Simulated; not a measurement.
# AlY, HSE06: a self-consistent calculation at fixed positions

Program: an electronic-structure code (development build), plane waves with its own PAW datasets. The cell is a known structure type with other elements put in, then strained and with its atoms displaced. It was generated, and needn't be a real material.

## Input

Lengths are in Å, energies in eV and positions fractional. Keys for the starting density, mixing and convergence are left out.

```yaml
crystal:
  lattice:
    - [-0.01096, 2.87679, 2.886254]
    - [2.86468, -0.007601, 2.882894]
    - [2.859121, 2.867873, -0.002042]
  atoms:
    - { symbol: Al, position: [0.022482, 0.989558, 0.023987] }
    - { symbol: "Y", position: [0.511591, 0.529206, 0.484797] }
kpoints:
  mp_grid: { grid: [3, 3, 3], shift: [0, 0, 0] }
magnetization:
  spin_polarized: false
scf:
  occupations: { method: gaussian, width: 0.168 }
hamiltonian:
  pseudopotentials: { kind: paw }
  xc: hse06
basis:
  ecutwfc: 420
```

## Result

The hybrid ran on the mesh above. Its free energy and density were then corrected to a 5×5×5 mesh, by adding the change that a PBE run showed between the two meshes.

- Free energy: -4388.5763 eV per cell, -2194.2882 eV per atom (its zero depends on the PAW datasets)
- Valence electrons: 14
- k-points at the start of the run: 14
- Spin: not polarised

Electrons near each atom are the smooth valence density's integral over a sphere (radii in Å: Al 1.40, Y 1.40). The spheres may overlap, only waves up to 11 Å⁻¹ are summed, and the values aren't ionic charges.

| Atom | Electrons |
|---|---|
| Al 1 | 2.14 |
| Y 2 | 8.96 |

Long-wave Fourier components of the smooth valence density, as its integral over the cell times exp(-iG·r), in electrons:

| h k l | d, Å | Re | Im |
|---|---|---|---|
| 1 0 0 | 3.330 | -5.11 | 0.32 |
| 0 1 0 | 3.325 | -5.00 | 1.13 |
| 0 0 1 | 3.317 | -5.05 | -0.68 |
| 1 1 1 | 3.313 | -5.02 | 0.76 |
| 1 1 0 | 2.886 | 5.11 | -1.24 |
| 1 0 1 | 2.876 | 5.23 | -0.04 |
| 0 1 1 | 2.867 | 5.20 | -0.46 |
| 2 1 1 | 2.038 | 2.80 | -0.65 |
| 0 1 -1 | 2.037 | 2.79 | -0.85 |
| 1 -1 0 | 2.037 | 2.88 | 0.36 |
| 1 0 -1 | 2.036 | 2.83 | -0.50 |
| 1 2 1 | 2.032 | 2.69 | -0.98 |
| 1 1 2 | 2.025 | 2.91 | -0.16 |
| 2 1 0 | 1.741 | -2.12 | 0.70 |

This state isn't known to be the ground state.
